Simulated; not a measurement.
# Li4Te2, PBE: a self-consistent calculation at fixed positions

Program: an electronic-structure code (development build), plane waves with its own PAW datasets. The cell is disordered. It was generated, and needn't be a real material.

## Input

Lengths are in Å, energies in eV and positions fractional. Keys for the starting density, mixing and convergence are left out.

```yaml
crystal:
  lattice:
    - [5.563344, 0.420279, 0.260139]
    - [-0.003041, 4.813902, 0.878129]
    - [0.562715, 0.229492, 5.252169]
  atoms:
    - { symbol: Li, position: [0.66921, 0.036781, 0.942126] }
    - { symbol: Li, position: [0.671446, 0.468935, 0.204909] }
    - { symbol: Li, position: [0.954908, 0.493746, 0.703095] }
    - { symbol: Li, position: [0.173833, 0.926143, 0.849198] }
    - { symbol: Te, position: [0.18605, 0.329159, 0.173281] }
    - { symbol: Te, position: [0.601328, 0.901562, 0.48446] }
kpoints:
  mp_grid: { grid: [3, 4, 4], shift: [0.0, 0.5, 0.0] }
magnetization:
  spin_polarized: false
scf:
  occupations: { method: fermi_dirac }
  lower_state_search: "off"
hamiltonian:
  pseudopotentials: { kind: paw }
  xc: pbe
basis:
  ecutwfc: 420
```

## Result

- Free energy: -14782.4678 eV per cell, -2463.7446 eV per atom (its zero depends on the PAW datasets)
- Energy extrapolated to zero smearing: -14782.4667 eV per cell
- Valence electrons: 44
- k-points at the start of the run: 24
- Spin: not polarised

Electrons near each atom are the smooth valence density's integral over a sphere (radii in Å: Li 1.40, Te 1.40). The spheres may overlap, only waves up to 11 Å⁻¹ are summed, and the values aren't ionic charges.

| Atom | Electrons |
|---|---|
| Li 1 | 2.58 |
| Li 2 | 2.63 |
| Li 3 | 2.52 |
| Li 4 | 2.52 |
| Te 5 | 14.11 |
| Te 6 | 14.16 |

Long-wave Fourier components of the smooth valence density, as the integral over the cell of the density times exp(-iG·r), in electrons:

| h k l | d, Å | Re | Im |
|---|---|---|---|
| 1 0 0 | 5.511 | -4.48 | -1.65 |
| 0 0 1 | 5.105 | -3.46 | -10.2 |
| 0 1 0 | 4.767 | 3.99 | -3.76 |
| 1 0 1 | 4.041 | 3.55 | -11.0 |
| 0 1 1 | 3.922 | -18.2 | -5.20 |
| 1 1 0 | 3.696 | -21.7 | -0.17 |
| 1 -1 0 | 3.520 | 0.71 | 15.7 |
| 1 0 -1 | 3.506 | 15.4 | -10.2 |
| 1 1 1 | 3.448 | 7.18 | 9.47 |
| 0 1 -1 | 3.166 | 0.43 | -15.1 |
| 1 -1 -1 | 2.991 | -2.00 | 1.81 |
| 1 -1 1 | 2.813 | 11.5 | -12.4 |
| 2 0 0 | 2.755 | -4.87 | -17.9 |
| 1 1 -1 | 2.682 | 5.39 | -5.48 |

This state isn't known to be the ground state.
